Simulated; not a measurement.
# Ca2Pd10, PBE: a self-consistent calculation at fixed positions

Program: an electronic-structure code (development build), plane waves with its own PAW datasets. The cell is a slab in vacuum. It was generated, and needn't be a real material.

## Input

Lengths are in Å, energies in eV and positions fractional. Keys for the starting density, mixing and convergence are left out.

```yaml
crystal:
  lattice:
    - [6.836332, 0.0, 0.0]
    - [-1.992141, -4.801973, 0.0]
    - [0.0, 0.0, 22.05881038]
  atoms:
    - { symbol: Ca, position: [0.38769, 0.233408, 0.46349826] }
    - { symbol: Ca, position: [0.889164, 0.458149, 0.61466644] }
    - { symbol: Pd, position: [0.907717, 0.72315, 0.47047036], spin: 1.0 }
    - { symbol: Pd, position: [0.354528, 0.944575, 0.60481224], spin: 1.0 }
    - { symbol: Pd, position: [0.914142, 0.20813, 0.4694767], spin: 1.0 }
    - { symbol: Pd, position: [0.423315, 0.539097, 0.60878009], spin: 1.0 }
    - { symbol: Pd, position: [0.171699, 0.597048, 0.39050447], spin: 1.0 }
    - { symbol: Pd, position: [0.643523, 0.836178, 0.53598407], spin: 1.0 }
    - { symbol: Pd, position: [0.755687, 0.369339, 0.38533356], spin: 1.0 }
    - { symbol: Pd, position: [0.199683, 0.631897, 0.49997964], spin: 1.0 }
    - { symbol: Pd, position: [0.559796, 0.804238, 0.41620295], spin: 1.0 }
    - { symbol: Pd, position: [0.069983, 0.092188, 0.542359], spin: 1.0 }
kpoints:
  mp_grid: { grid: [3, 4, 1], shift: [0.0, 0.0, 0.0] }
magnetization:
  spin_polarized: true
scf:
  occupations: { method: fermi_dirac, width: 0.0328 }
hamiltonian:
  pseudopotentials: { kind: paw }
  xc: pbe
efield:
  axis: 3
  dipole_correction: true
  amplitude: 0.16
basis:
  ecutwfc: 420
```

## Result

- Free energy: -73356.5490 eV per cell, -6113.0457 eV per atom (its zero depends on the PAW datasets)
- Energy extrapolated to zero smearing: -73356.5292 eV per cell
- Valence electrons: 200
- k-points at the start of the run: 7
- Spin: collinear, with every site's spin moment under 0.01 μB

Electrons near each atom are the smooth valence density's integral over a sphere (radii in Å: Ca 1.40, Pd 1.40). The spheres may overlap, only waves up to 11 Å⁻¹ are summed, and the values aren't ionic charges.

| Atom | Electrons |
|---|---|
| Ca 1 | 8.54 |
| Ca 2 | 8.28 |
| Pd 3 | 17.71 |
| Pd 4 | 17.31 |
| Pd 5 | 17.97 |
| Pd 6 | 17.40 |
| Pd 7 | 17.33 |
| Pd 8 | 17.48 |
| Pd 9 | 17.27 |
| Pd 10 | 17.67 |
| Pd 11 | 17.26 |
| Pd 12 | 17.80 |

Long-wave Fourier components of the smooth valence density, as its integral over the cell times exp(-iG·r), in electrons:

| h k l | d, Å | Re | Im |
|---|---|---|---|
| 0 0 1 | 22.059 | -175 | -3.72 |
| 0 0 2 | 11.029 | 112 | 6.82 |
| 0 0 3 | 7.353 | -39.8 | -8.77 |
| 1 0 0 | 6.314 | 5.78 | -5.11 |
| 1 0 1 | 6.071 | 5.55 | -6.99 |
| 1 0 -1 | 6.071 | -23.8 | 14.5 |
| 0 0 4 | 5.515 | -12.8 | 9.28 |
| 1 0 2 | 5.480 | -5.48 | 15.8 |
| 1 0 -2 | 5.480 | 40.5 | -16.6 |
| 1 -1 0 | 4.813 | -19.6 | 27.7 |
| 0 1 0 | 4.802 | -12.7 | 27.2 |
| 1 0 3 | 4.790 | -5.05 | -17.5 |
| 1 0 -3 | 4.790 | -49.0 | 10.9 |
| 1 -1 1 | 4.702 | 14.0 | -11.9 |

This state isn't known to be the ground state.
